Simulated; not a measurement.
# K4ReAs2, PBE: a self-consistent calculation at fixed positions

Program: an electronic-structure code (development build), plane waves with its own PAW datasets. The cell is a known structure type with other elements put in, at an estimated volume. It was generated, and needn't be a real material.

## Input

Lengths are in Å, energies in eV and positions fractional. Keys for the starting density, mixing and convergence are left out.

```yaml
crystal:
  lattice:
    - [2.823454, 4.890365, 0.0]
    - [-2.823454, 4.890365, 0.0]
    - [0.0, -3.26024, 8.954127]
  atoms:
    - { symbol: K, position: [0.3891, 0.3891, 0.1673] }
    - { symbol: K, position: [0.6109, 0.6109, 0.8327] }
    - { symbol: Re, position: [0.0, 0.0, 0.0] }
    - { symbol: As, position: [0.0883, 0.0883, 0.2649] }
    - { symbol: As, position: [0.9117, 0.9117, 0.7351] }
    - { symbol: K, position: [0.208, 0.208, 0.624] }
    - { symbol: K, position: [0.792, 0.792, 0.376] }
kpoints:
  mp_grid: { grid: [4, 4, 2], shift: [0.0, 0.0, 0.0] }
magnetization:
  spin_polarized: false
scf:
  occupations: { method: gaussian, width: 0.0593 }
  lower_state_search: "off"
hamiltonian:
  pseudopotentials: { kind: paw }
  xc: pbe
basis:
  ecutwfc: 420
```

## Result

- Free energy: -26730.4087 eV per cell, -3818.6298 eV per atom (its zero depends on the PAW datasets)
- Energy extrapolated to zero smearing: -26730.3965 eV per cell
- Valence electrons: 81
- k-points at the start of the run: 14
- Spin: not polarised

Electrons near each atom are the smooth valence density's integral over a sphere (radii in Å: K 1.40, Re 1.40, As 1.40). The spheres may overlap, only waves up to 11 Å⁻¹ are summed, and the values aren't ionic charges.

| Atom | Electrons |
|---|---|
| K 1 | 7.86 |
| K 2 | 7.86 |
| Re 3 | 13.41 |
| As 4 | 14.17 |
| As 5 | 14.17 |
| K 6 | 7.84 |
| K 7 | 7.84 |

Long-wave Fourier components of the smooth valence density, as its integral over the cell times exp(-iG·r), in electrons:

| h k l | d, Å | Re | Im |
|---|---|---|---|
| 0 0 1 | 8.954 | 7.97 | 0.00 |
| 0 1 0 | 4.811 | 26.5 | 0.00 |
| 1 0 0 | 4.811 | 26.5 | 0.00 |
| 1 1 -1 | 4.811 | 26.5 | 0.00 |
| 0 1 -1 | 4.595 | 13.3 | 0.00 |
| 1 0 -1 | 4.595 | 13.3 | 0.00 |
| 1 1 0 | 4.595 | 13.3 | 0.00 |
| 0 0 2 | 4.477 | -19.7 | 0.00 |
| 0 1 1 | 3.953 | -9.55 | 0.00 |
| 1 0 1 | 3.953 | -9.55 | 0.00 |
| 1 1 -2 | 3.953 | -9.55 | 0.00 |
| 0 1 -2 | 3.616 | 10.9 | 0.00 |
| 1 0 -2 | 3.616 | 10.9 | 0.00 |
| 1 1 1 | 3.616 | 11.0 | 0.00 |

This state isn't known to be the ground state.
